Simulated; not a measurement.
# Zn3Br6, r2SCAN: a self-consistent calculation at fixed positions

Program: an electronic-structure code (development build), plane waves with its own PAW datasets. The cell is a slab in vacuum. It was generated, and needn't be a real material.

## Input

Lengths are in Å, energies in eV and positions fractional. Keys for the starting density, mixing and convergence are left out.

```yaml
crystal:
  lattice:
    - [4.068563, 0.0, 0.0]
    - [-1.906925, -3.392607, 0.0]
    - [0.0, 0.0, 35.31174801]
  atoms:
    - { symbol: Zn, position: [0.366833, 0.74319, 0.39087296] }
    - { symbol: Zn, position: [0.813025, 0.465121, 0.57353199] }
    - { symbol: Zn, position: [0.190288, 0.120979, 0.75006231] }
    - { symbol: Br, position: [0.031148, 0.019997, 0.34154181] }
    - { symbol: Br, position: [0.417365, 0.776452, 0.52590908] }
    - { symbol: Br, position: [0.807543, 0.431491, 0.70264643] }
    - { symbol: Br, position: [0.299258, 0.69203, 0.24993769] }
    - { symbol: Br, position: [0.656853, 0.45126, 0.43640129] }
    - { symbol: Br, position: [0.093544, 0.045909, 0.61803208] }
kpoints:
  mp_grid: { grid: [5, 5, 1], shift: [0.0, 0.5, 0.0] }
magnetization:
  spin_polarized: false
scf:
  occupations: { method: fermi_dirac }
hamiltonian:
  pseudopotentials: { kind: paw }
  xc: r2scan
basis:
  ecutwfc: 500
efield:
  axis: 3
  dipole_correction: true
```

## Result

- Free energy: -26737.3992 eV per cell, -2970.8221 eV per atom (its zero depends on the PAW datasets)
- Energy extrapolated to zero smearing: -26737.2776 eV per cell
- Valence electrons: 78
- k-points at the start of the run: 13
- Spin: not polarised

Electrons near each atom are the smooth valence density's integral over a sphere (radii in Å: Zn 1.40, Br 1.40). The spheres may overlap, only waves up to 11 Å⁻¹ are summed, and the values aren't ionic charges.

| Atom | Electrons |
|---|---|
| Zn 1 | 10.70 |
| Zn 2 | 10.74 |
| Zn 3 | 10.70 |
| Br 4 | 5.96 |
| Br 5 | 6.00 |
| Br 6 | 5.98 |
| Br 7 | 5.71 |
| Br 8 | 6.04 |
| Br 9 | 6.05 |

Long-wave Fourier components of the smooth valence density, as its integral over the cell times exp(-iG·r), in electrons:

| h k l | d, Å | Re | Im |
|---|---|---|---|
| 0 0 1 | 35.312 | -44.2 | 6.68 |
| 0 0 2 | 17.656 | -5.80 | 0.44 |
| 0 0 3 | 11.771 | 10.7 | -6.82 |
| 0 0 4 | 8.828 | 0.91 | -3.90 |
| 0 0 5 | 7.062 | 13.7 | 18.2 |
| 0 0 6 | 5.885 | -27.8 | -15.2 |
| 0 0 7 | 5.045 | 10.1 | 1.64 |
| 0 0 8 | 4.414 | 9.96 | 2.82 |
| 0 0 9 | 3.924 | -3.09 | 0.44 |
| 1 0 0 | 3.547 | 2.42 | -8.32 |
| 0 0 10 | 3.531 | -6.49 | 1.64 |
| 1 0 1 | 3.529 | -1.98 | 7.98 |
| 1 0 -1 | 3.529 | 5.95 | -12.7 |
| 1 0 2 | 3.477 | 2.99 | 3.48 |

This state isn't known to be the ground state.
